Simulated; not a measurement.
# Ni2C2O6, PBEsol: a self-consistent calculation at fixed positions

Program: an electronic-structure code (development build), plane waves with its own PAW datasets. The cell matches entry 1548823 of the Crystallography Open Database, at 1.020 times its volume per atom.

## Input

Lengths are in Å, energies in eV and positions fractional. Keys for the starting density, mixing and convergence are left out.

```yaml
crystal:
  lattice:
    - [2.32089416, 1.33996573, 4.94371542]
    - [-2.32089416, 1.33996573, 4.94371542]
    - [0.0, -2.67994152, 4.94371542]
  atoms:
    - { symbol: Ni, position: [0.0, 0.0, 0.0] }
    - { symbol: Ni, position: [0.5, 0.5, 0.5] }
    - { symbol: C, position: [0.25, 0.25, 0.25] }
    - { symbol: C, position: [0.75, 0.75, 0.75] }
    - { symbol: O, position: [0.9701, 0.25, 0.5299] }
    - { symbol: O, position: [0.5299, 0.9701, 0.25] }
    - { symbol: O, position: [0.25, 0.5299, 0.9701] }
    - { symbol: O, position: [0.0299, 0.75, 0.4701] }
    - { symbol: O, position: [0.4701, 0.0299, 0.75] }
    - { symbol: O, position: [0.75, 0.4701, 0.0299] }
kpoints:
  mp_grid: { grid: [5, 5, 5], shift: [0.0, 0.0, 0.0] }
magnetization:
  spin_polarized: false
scf:
  occupations: { method: tetrahedron }
  lower_state_search: "off"
hamiltonian:
  pseudopotentials: { kind: paw }
  xc: pbesol
basis:
  ecutwfc: 420
```

## Result

- Free energy: -15463.1576 eV per cell, -1546.3158 eV per atom (its zero depends on the PAW datasets)
- Valence electrons: 80
- k-points at the start of the run: 19
- Spin: not polarised

Electrons near each atom are the smooth valence density's integral over a sphere (radii in Å: Ni 1.38, C 1.06, O 0.95). The spheres may overlap, only waves up to 11 Å⁻¹ are summed, and the values aren't ionic charges.

| Atom | Electrons |
|---|---|
| Ni 1 | 17.54 |
| Ni 2 | 17.54 |
| C 3 | 5.80 |
| C 4 | 5.80 |
| O 5 | 5.91 |
| O 6 | 5.91 |
| O 7 | 5.91 |
| O 8 | 5.91 |
| O 9 | 5.91 |
| O 10 | 5.91 |

Long-wave Fourier components of the smooth valence density, as its integral over the cell times exp(-iG·r), in electrons:

| h k l | d, Å | Re | Im |
|---|---|---|---|
| 1 0 1 | 3.534 | 18.2 | 0.00 |
| 1 1 0 | 3.534 | 18.2 | 0.00 |
| 0 1 1 | 3.534 | 18.2 | 0.00 |
| 1 1 2 | 2.725 | 34.4 | 0.00 |
| 2 1 1 | 2.725 | 34.4 | 0.00 |
| 1 2 1 | 2.725 | 34.4 | 0.00 |
| 2 2 2 | 2.472 | -1.61 | 0.00 |
| 0 1 -1 | 2.321 | 16.9 | 0.00 |
| 1 0 -1 | 2.321 | 16.9 | 0.00 |
| 1 -1 0 | 2.321 | 16.9 | 0.00 |
| 1 0 2 | 2.101 | 14.9 | 0.00 |
| 2 0 1 | 2.101 | -14.9 | 0.00 |
| 2 1 0 | 2.101 | 14.9 | 0.00 |
| 0 1 2 | 2.101 | -14.9 | 0.00 |

This state isn't known to be the ground state.
